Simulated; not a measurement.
# Nd2Rh3Ni, PBE: a self-consistent calculation at fixed positions

Program: an electronic-structure code (development build), plane waves with its own PAW datasets. The cell is a crystal's, with a point defect. It was generated, and needn't be a real material.

## Input

Lengths are in Å, energies in eV and positions fractional. Keys for the starting density, mixing and convergence are left out.

```yaml
crystal:
  lattice:
    - [0.071341, 3.794154, 3.562159]
    - [3.912383, 0.084977, 3.548522]
    - [4.044245, 3.912379, -0.046885]
  atoms:
    - { symbol: Nd, position: [0.995325, 0.008908, 0.984014] }
    - { symbol: Nd, position: [0.272284, 0.235452, 0.244637] }
    - { symbol: Rh, position: [0.625578, 0.655327, 0.612396] }
    - { symbol: Rh, position: [0.117558, 0.613921, 0.636123] }
    - { symbol: Ni, position: [0.625485, 0.620558, 0.125549] }
    - { symbol: Rh, position: [0.594322, 0.110711, 0.661119] }
kpoints:
  mp_grid: { grid: [4, 4, 4], shift: [0.0, 0.5, 0.5] }
magnetization:
  spin_polarized: false
scf:
  occupations: { method: fermi_dirac }
  lower_state_search: "off"
hamiltonian:
  pseudopotentials: { kind: paw }
  xc: pbe
basis:
  ecutwfc: 420
```

## Result

- Free energy: -39710.7720 eV per cell, -6618.4620 eV per atom (its zero depends on the PAW datasets)
- Energy extrapolated to zero smearing: -39710.2467 eV per cell
- Valence electrons: 97
- k-points at the start of the run: 32
- Spin: not polarised

Electrons near each atom are the smooth valence density's integral over a sphere (radii in Å: Nd 1.40, Rh 1.40, Ni 1.38). The spheres may overlap, only waves up to 11 Å⁻¹ are summed, and the values aren't ionic charges.

| Atom | Electrons |
|---|---|
| Nd 1 | 11.70 |
| Nd 2 | 11.66 |
| Rh 3 | 16.38 |
| Rh 4 | 16.36 |
| Ni 5 | 17.61 |
| Rh 6 | 16.40 |

Long-wave Fourier components of the smooth valence density, as its integral over the cell times exp(-iG·r), in electrons:

| h k l | d, Å | Re | Im |
|---|---|---|---|
| 0 0 1 | 4.460 | -5.65 | 11.0 |
| 1 1 1 | 4.385 | -8.80 | -12.8 |
| 1 0 0 | 4.288 | -13.7 | 10.1 |
| 0 1 0 | 4.268 | -8.49 | 12.2 |
| 0 1 1 | 3.938 | 0.04 | 1.53 |
| 1 0 1 | 3.807 | 0.91 | 4.42 |
| 1 1 0 | 3.578 | -6.81 | -2.65 |
| 1 1 2 | 2.812 | 8.58 | -0.69 |
| 1 0 -1 | 2.669 | 6.87 | 0.62 |
| 1 -1 0 | 2.668 | 13.9 | -0.19 |
| 1 2 1 | 2.628 | 14.4 | 3.71 |
| 0 1 -1 | 2.618 | 7.40 | -5.09 |
| 2 1 1 | 2.596 | 13.5 | 2.48 |
| 0 1 2 | 2.393 | 17.0 | 21.8 |

This state isn't known to be the ground state.
